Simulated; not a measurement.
# SnNiTi, r2SCAN: a self-consistent calculation at fixed positions

Program: an electronic-structure code (development build), plane waves with its own PAW datasets. The cell is a known structure type with other elements put in, at an estimated volume. It was generated, and needn't be a real material.

## Input

Lengths are in Å, energies in eV and positions fractional. Keys for the starting density, mixing and convergence are left out.

```yaml
crystal:
  lattice:
    - [0.0, 2.9681401, 2.9681401]
    - [2.9681401, 0.0, 2.9681401]
    - [2.9681401, 2.9681401, 0.0]
  atoms:
    - { symbol: Sn, position: [0.25, 0.25, 0.25] }
    - { symbol: Ni, position: [0.5, 0.5, 0.5] }
    - { symbol: Ti, position: [0.0, 0.0, 0.0] }
kpoints:
  mp_grid: { grid: [5, 5, 5], shift: [0.0, 0.0, 0.0] }
magnetization:
  spin_polarized: false
scf:
  occupations: { method: fermi_dirac }
  lower_state_search: "off"
hamiltonian:
  pseudopotentials: { kind: paw }
  xc: r2scan
basis:
  ecutwfc: 500
```

## Result

- Free energy: -14387.7554 eV per cell, -4795.9185 eV per atom (its zero depends on the PAW datasets)
- Energy extrapolated to zero smearing: -14387.7275 eV per cell
- Valence electrons: 44
- k-points at the start of the run: 10
- Spin: not polarised

Electrons near each atom are the smooth valence density's integral over a sphere (radii in Å: Sn 1.40, Ni 1.38, Ti 1.40). The spheres may overlap, only waves up to 11 Å⁻¹ are summed, and the values aren't ionic charges.

| Atom | Electrons |
|---|---|
| Sn 1 | 12.90 |
| Ni 2 | 17.82 |
| Ti 3 | 10.93 |

Long-wave Fourier components of the smooth valence density, as its integral over the cell times exp(-iG·r), in electrons:

| h k l | d, Å | Re | Im |
|---|---|---|---|
| 0 1 0 | 3.427 | -6.50 | -9.09 |
| 1 0 0 | 3.427 | -6.50 | -9.09 |
| 1 1 1 | 3.427 | -6.50 | 9.09 |
| 0 0 1 | 3.427 | -6.50 | -9.09 |
| 0 1 1 | 2.968 | 12.6 | 0.00 |
| 1 0 1 | 2.968 | 12.6 | 0.00 |
| 1 1 0 | 2.968 | 12.6 | 0.00 |
| 0 1 -1 | 2.099 | 21.5 | 0.00 |
| 1 0 -1 | 2.099 | 21.5 | 0.00 |
| 1 1 2 | 2.099 | 21.5 | 0.00 |
| 1 2 1 | 2.099 | 21.5 | 0.00 |
| 1 -1 0 | 2.099 | 21.5 | 0.00 |
| 2 1 1 | 2.099 | 21.5 | 0.00 |
| 2 2 1 | 1.790 | -5.32 | -4.35 |

This state isn't known to be the ground state.
